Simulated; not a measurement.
# F6AuZn, a composed functional: a self-consistent calculation at fixed positions

Program: an electronic-structure code (development build), plane waves with its own PAW datasets. The cell is a known structure type with other elements put in, at an estimated volume, with no exact symmetry. It was generated, and needn't be a real material.

## Input

Lengths are in Å, energies in eV and positions fractional. Keys for the starting density, mixing and convergence are left out.

```yaml
crystal:
  lattice:
    - [2.41273085, 4.36966387, 0.01124332]
    - [-2.37587459, 4.34838526, 0.0487011]
    - [-0.04681674, -2.87411093, 4.48031644]
  atoms:
    - { symbol: F, position: [0.276891, 0.587062, 0.757398] }
    - { symbol: F, position: [0.902383, 0.232597, 0.763606] }
    - { symbol: F, position: [0.580869, 0.879585, 0.746626] }
    - { symbol: F, position: [0.723685, 0.435547, 0.252672] }
    - { symbol: F, position: [0.105691, 0.761616, 0.220125] }
    - { symbol: F, position: [0.427445, 0.056775, 0.200413] }
    - { symbol: Au, position: [0.978019, 0.055433, 0.050387] }
    - { symbol: Zn, position: [0.52655, 0.495926, 0.545582] }
kpoints:
  mp_grid: { grid: [5, 5, 4], shift: [0.0, 0.0, 0.5] }
magnetization:
  spin_polarized: false
scf:
  occupations: { method: fermi_dirac }
  lower_state_search: "off"
hamiltonian:
  pseudopotentials: { kind: paw }
  xc: { exchange: { slater: 0.88, rpw86: 0.12 }, correlation: vwn5 }
basis:
  ecutwfc: 420
```

## Result

- Free energy: -20960.4276 eV per cell, -2620.0535 eV per atom (its zero depends on the PAW datasets)
- Energy extrapolated to zero smearing: -20960.3708 eV per cell
- Valence electrons: 73
- k-points at the start of the run: 50
- Spin: not polarised

Electrons near each atom are the smooth valence density's integral over a sphere (radii in Å: F 0.96, Au 1.40, Zn 1.40). The spheres may overlap, only waves up to 11 Å⁻¹ are summed, and the values aren't ionic charges.

| Atom | Electrons |
|---|---|
| F 1 | 6.68 |
| F 2 | 6.78 |
| F 3 | 6.70 |
| F 4 | 6.80 |
| F 5 | 6.84 |
| F 6 | 6.65 |
| Au 7 | 18.93 |
| Zn 8 | 12.46 |

Long-wave Fourier components of the smooth valence density, as its integral over the cell times exp(-iG·r), in electrons:

| h k l | d, Å | Re | Im |
|---|---|---|---|
| 0 0 1 | 4.500 | 8.21 | -1.26 |
| 1 1 -1 | 4.131 | 3.93 | 0.12 |
| 0 1 0 | 4.017 | 4.10 | -2.07 |
| 1 0 0 | 4.013 | 1.27 | 3.46 |
| 1 1 0 | 3.685 | 25.1 | -6.63 |
| 1 0 -1 | 3.585 | 21.0 | 5.08 |
| 0 1 -1 | 3.522 | 22.8 | 2.78 |
| 0 1 1 | 2.652 | 17.0 | -8.61 |
| 1 1 -2 | 2.650 | 11.4 | 7.02 |
| 1 0 1 | 2.625 | 16.1 | -6.50 |
| 2 1 -1 | 2.494 | 6.80 | 2.53 |
| 1 2 -1 | 2.474 | -2.06 | -1.60 |
| 1 -1 0 | 2.394 | 3.05 | 3.94 |
| 1 1 1 | 2.310 | 0.69 | -0.53 |

This state isn't known to be the ground state.
